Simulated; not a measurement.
# InKRb2F6, BLYP: a self-consistent calculation at fixed positions

Program: an electronic-structure code (development build), plane waves with its own PAW datasets. The cell matches entry 1529482 of the Crystallography Open Database, at 1.022 times its volume per atom.

## Input

Lengths are in Å, energies in eV and positions fractional. Keys for the starting density, mixing and convergence are left out.

```yaml
crystal:
  lattice:
    - [0.0, 4.57902338, 4.57902338]
    - [4.57902338, 0.0, 4.57902338]
    - [4.57902338, 4.57902338, 0.0]
  atoms:
    - { symbol: In, position: [0.0, 0.0, 0.0] }
    - { symbol: K, position: [0.5, 0.5, 0.5] }
    - { symbol: Rb, position: [0.25, 0.25, 0.25] }
    - { symbol: Rb, position: [0.75, 0.75, 0.75] }
    - { symbol: F, position: [0.228, 0.228, 0.772] }
    - { symbol: F, position: [0.772, 0.772, 0.228] }
    - { symbol: F, position: [0.772, 0.228, 0.228] }
    - { symbol: F, position: [0.228, 0.772, 0.772] }
    - { symbol: F, position: [0.228, 0.772, 0.228] }
    - { symbol: F, position: [0.772, 0.228, 0.772] }
kpoints:
  mp_grid: { grid: [4, 4, 4], shift: [0.0, 0.0, 0.0] }
magnetization:
  spin_polarized: false
scf:
  occupations: { method: fermi_dirac }
  lower_state_search: "off"
hamiltonian:
  pseudopotentials: { kind: paw }
  xc: blyp
basis:
  ecutwfc: 420
```

## Result

- Free energy: -18592.5533 eV per cell, -1859.2553 eV per atom (its zero depends on the PAW datasets)
- Energy extrapolated to zero smearing: -18592.5533 eV per cell
- Valence electrons: 82
- k-points at the start of the run: 8
- Spin: not polarised

Electrons near each atom are the smooth valence density's integral over a sphere (radii in Å: In 1.40, K 1.40, Rb 1.40, F 0.96). The spheres may overlap, only waves up to 11 Å⁻¹ are summed, and the values aren't ionic charges.

| Atom | Electrons |
|---|---|
| In 1 | 11.69 |
| K 2 | 7.94 |
| Rb 3 | 7.43 |
| Rb 4 | 7.43 |
| F 5 | 6.70 |
| F 6 | 6.70 |
| F 7 | 6.70 |
| F 8 | 6.70 |
| F 9 | 6.70 |
| F 10 | 6.70 |

Long-wave Fourier components of the smooth valence density, as its integral over the cell times exp(-iG·r), in electrons:

| h k l | d, Å | Re | Im |
|---|---|---|---|
| 0 0 1 | 5.287 | 8.61 | 0.00 |
| 0 1 0 | 5.287 | 8.61 | 0.00 |
| 1 0 0 | 5.287 | 8.61 | 0.00 |
| 1 1 1 | 5.287 | 8.61 | 0.00 |
| 0 1 1 | 4.579 | 17.6 | 0.00 |
| 1 0 1 | 4.579 | 17.6 | 0.00 |
| 1 1 0 | 4.579 | 17.6 | 0.00 |
| 1 2 1 | 3.238 | 11.8 | 0.00 |
| 2 1 1 | 3.238 | 11.8 | 0.00 |
| 0 1 -1 | 3.238 | 11.8 | 0.00 |
| 1 0 -1 | 3.238 | 11.8 | 0.00 |
| 1 1 2 | 3.238 | 11.8 | 0.00 |
| 1 -1 0 | 3.238 | 11.8 | 0.00 |
| 0 1 2 | 2.761 | 0.94 | 0.00 |

This state isn't known to be the ground state.
